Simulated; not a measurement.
# C4B4Y2, a composed functional: a self-consistent calculation at fixed positions

Program: an electronic-structure code (development build), plane waves with its own PAW datasets. The cell is a known structure type with other elements put in, at an estimated volume. It was generated, and needn't be a real material.

## Input

Lengths are in Å, energies in eV and positions fractional. Keys for the starting density, mixing and convergence are left out.

```yaml
crystal:
  lattice:
    - [5.336495, 0.0, 0.0]
    - [0.0, 5.336495, 0.0]
    - [0.0, 0.0, 3.576399]
  atoms:
    - { symbol: C, position: [0.1626, 0.6626, 0.5] }
    - { symbol: C, position: [0.3374, 0.1626, 0.5] }
    - { symbol: C, position: [0.8374, 0.3374, 0.5] }
    - { symbol: C, position: [0.6626, 0.8374, 0.5] }
    - { symbol: B, position: [0.3622, 0.8622, 0.5] }
    - { symbol: B, position: [0.1378, 0.3622, 0.5] }
    - { symbol: B, position: [0.6378, 0.1378, 0.5] }
    - { symbol: B, position: [0.8622, 0.6378, 0.5] }
    - { symbol: "Y", position: [0.0, 0.0, 0.0] }
    - { symbol: "Y", position: [0.5, 0.5, 0.0] }
kpoints:
  mp_grid: { grid: [2, 2, 3], shift: [0, 0, 0] }
magnetization:
  spin_polarized: false
scf:
  occupations: { method: fermi_dirac }
hamiltonian:
  pseudopotentials: { kind: paw }
  xc:
    exchange: pbe
    correlation: pbe
    exx: { coeff: 0.188, omega: 0.285 }
basis:
  ecutwfc: 420
```

## Result

The hybrid ran on the mesh above. Its free energy and density were then corrected to a 4×4×5 mesh, by adding the change that a PBE run showed between the two meshes.

- Free energy: -9333.5025 eV per cell, -933.3503 eV per atom (its zero depends on the PAW datasets)
- Valence electrons: 50
- k-points at the start of the run: 6
- Spin: not polarised

Electrons near each atom are the smooth valence density's integral over a sphere (radii in Å: C 1.06, B 1.15, Y 1.40). The spheres may overlap, only waves up to 11 Å⁻¹ are summed, and the values aren't ionic charges.

| Atom | Electrons |
|---|---|
| C 1 | 4.34 |
| C 2 | 4.34 |
| C 3 | 4.34 |
| C 4 | 4.34 |
| B 5 | 3.85 |
| B 6 | 3.85 |
| B 7 | 3.85 |
| B 8 | 3.85 |
| Y 9 | 8.96 |
| Y 10 | 8.96 |

Long-wave Fourier components of the smooth valence density, as its integral over the cell times exp(-iG·r), in electrons:

| h k l | d, Å | Re | Im |
|---|---|---|---|
| 1 1 0 | 3.773 | 6.92 | 0.00 |
| 1 -1 0 | 3.773 | 6.92 | 0.00 |
| 0 0 1 | 3.576 | -5.55 | 0.00 |
| 0 2 0 | 2.668 | 4.22 | 0.00 |
| 2 0 0 | 2.668 | 4.22 | 0.00 |
| 1 1 1 | 2.596 | 12.7 | 0.00 |
| 1 1 -1 | 2.596 | 12.7 | 0.00 |
| 1 -1 1 | 2.596 | 12.7 | 0.00 |
| 1 -1 -1 | 2.596 | 12.7 | 0.00 |
| 1 2 0 | 2.387 | -2.83 | 0.00 |
| 1 -2 0 | 2.387 | 2.83 | 0.00 |
| 2 1 0 | 2.387 | 2.83 | 0.00 |
| 2 -1 0 | 2.387 | -2.83 | 0.00 |
| 0 2 1 | 2.139 | 9.71 | 0.00 |

This state isn't known to be the ground state.
